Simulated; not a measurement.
# Rb4Mn2Na2O8, PBE: a self-consistent calculation at fixed positions

Program: an electronic-structure code (development build), plane waves with its own PAW datasets. The cell is a slab in vacuum. It was generated, and needn't be a real material.

## Input

Lengths are in Å, energies in eV and positions fractional. Keys for the starting density, mixing and convergence are left out.

```yaml
crystal:
  lattice:
    - [5.842877, 0.0, 0.0]
    - [0.021624, -5.975611, 0.0]
    - [0.0, 0.0, 23.50856865]
  atoms:
    - { symbol: Rb, position: [0.269038, 0.292668, 0.38241322] }
    - { symbol: Rb, position: [0.739111, 0.701101, 0.37722522] }
    - { symbol: Rb, position: [0.230376, 0.786714, 0.48185816] }
    - { symbol: Rb, position: [0.703777, 0.04216, 0.61474272] }
    - { symbol: Mn, position: [0.185095, 0.698483, 0.63842971], spin: 4.5 }
    - { symbol: Mn, position: [0.727789, 0.171988, 0.46183763], spin: -4.5 }
    - { symbol: Na, position: [0.212975, 0.322103, 0.55984589] }
    - { symbol: Na, position: [0.690976, 0.565152, 0.54145804] }
    - { symbol: O, position: [0.229343, 0.807223, 0.36157029] }
    - { symbol: O, position: [0.738231, 0.167614, 0.38784168] }
    - { symbol: O, position: [0.192155, 0.006301, 0.60983963] }
    - { symbol: O, position: [0.749722, 0.918955, 0.48598128] }
    - { symbol: O, position: [0.943157, 0.542607, 0.6109227] }
    - { symbol: O, position: [0.506051, 0.312062, 0.48552664] }
    - { symbol: O, position: [0.957127, 0.334603, 0.49260192] }
    - { symbol: O, position: [0.441947, 0.571539, 0.60758156] }
kpoints:
  mp_grid: { grid: [3, 3, 1], shift: [0.5, 0.0, 0.0] }
magnetization:
  spin_polarized: true
scf:
  occupations: { method: fermi_dirac }
hamiltonian:
  pseudopotentials: { kind: paw }
  xc: pbe
efield:
  axis: 3
  dipole_correction: true
basis:
  ecutwfc: 420
```

## Result

- Free energy: -28381.0610 eV per cell, -1773.8163 eV per atom (its zero depends on the PAW datasets)
- Energy extrapolated to zero smearing: -28380.9319 eV per cell
- Valence electrons: 132
- k-points at the start of the run: 5
- Spin: collinear
- Total spin moment of the cell: about 2.3 μB

Electrons near each atom are the smooth valence density's integral over a sphere (radii in Å: Rb 1.40, Mn 1.40, Na 1.40, O 0.95). The spheres may overlap, only waves up to 11 Å⁻¹ are summed, and the values aren't ionic charges. The spin moments are the program's own, from other spheres that don't overlap.

| Atom | Electrons | Spin moment, μB |
|---|---|---|
| Rb 1 | 7.47 | 0.00 |
| Rb 2 | 7.47 | 0.00 |
| Rb 3 | 7.47 | 0.00 |
| Rb 4 | 7.46 | 0.00 |
| Mn 5 | 14.94 | 2.36 |
| Mn 6 | 17.28 | -1.12 |
| Na 7 | 8.54 | 0.00 |
| Na 8 | 8.57 | 0.00 |
| O 9 | 5.36 | 0.76 |
| O 10 | 5.59 | -0.04 |
| O 11 | 5.50 | -0.01 |
| O 12 | 5.73 | -0.05 |
| O 13 | 5.56 | 0.02 |
| O 14 | 5.73 | -0.06 |
| O 15 | 5.60 | -0.04 |
| O 16 | 5.57 | 0.02 |

Long-wave Fourier components of the smooth valence density, as its integral over the cell times exp(-iG·r), in electrons:

| h k l | d, Å | Re | Im |
|---|---|---|---|
| 0 0 1 | 23.509 | -110 | 7.69 |
| 0 0 2 | 11.754 | 55.7 | -10.7 |
| 0 0 3 | 7.836 | -1.59 | 7.01 |
| 0 1 0 | 5.976 | -4.63 | -1.45 |
| 0 0 4 | 5.877 | -25.5 | 1.51 |
| 1 0 0 | 5.843 | 2.16 | 2.24 |
| 0 1 1 | 5.791 | -6.41 | -1.13 |
| 0 1 -1 | 5.791 | 13.9 | 14.1 |
| 1 0 1 | 5.670 | 11.0 | -1.44 |
| 1 0 -1 | 5.670 | -11.9 | -11.7 |
| 0 1 2 | 5.327 | 13.2 | -4.38 |
| 0 1 -2 | 5.327 | -16.6 | -29.8 |
| 1 0 2 | 5.232 | -20.8 | 8.90 |
| 1 0 -2 | 5.232 | 14.4 | 23.0 |

This state isn't known to be the ground state.
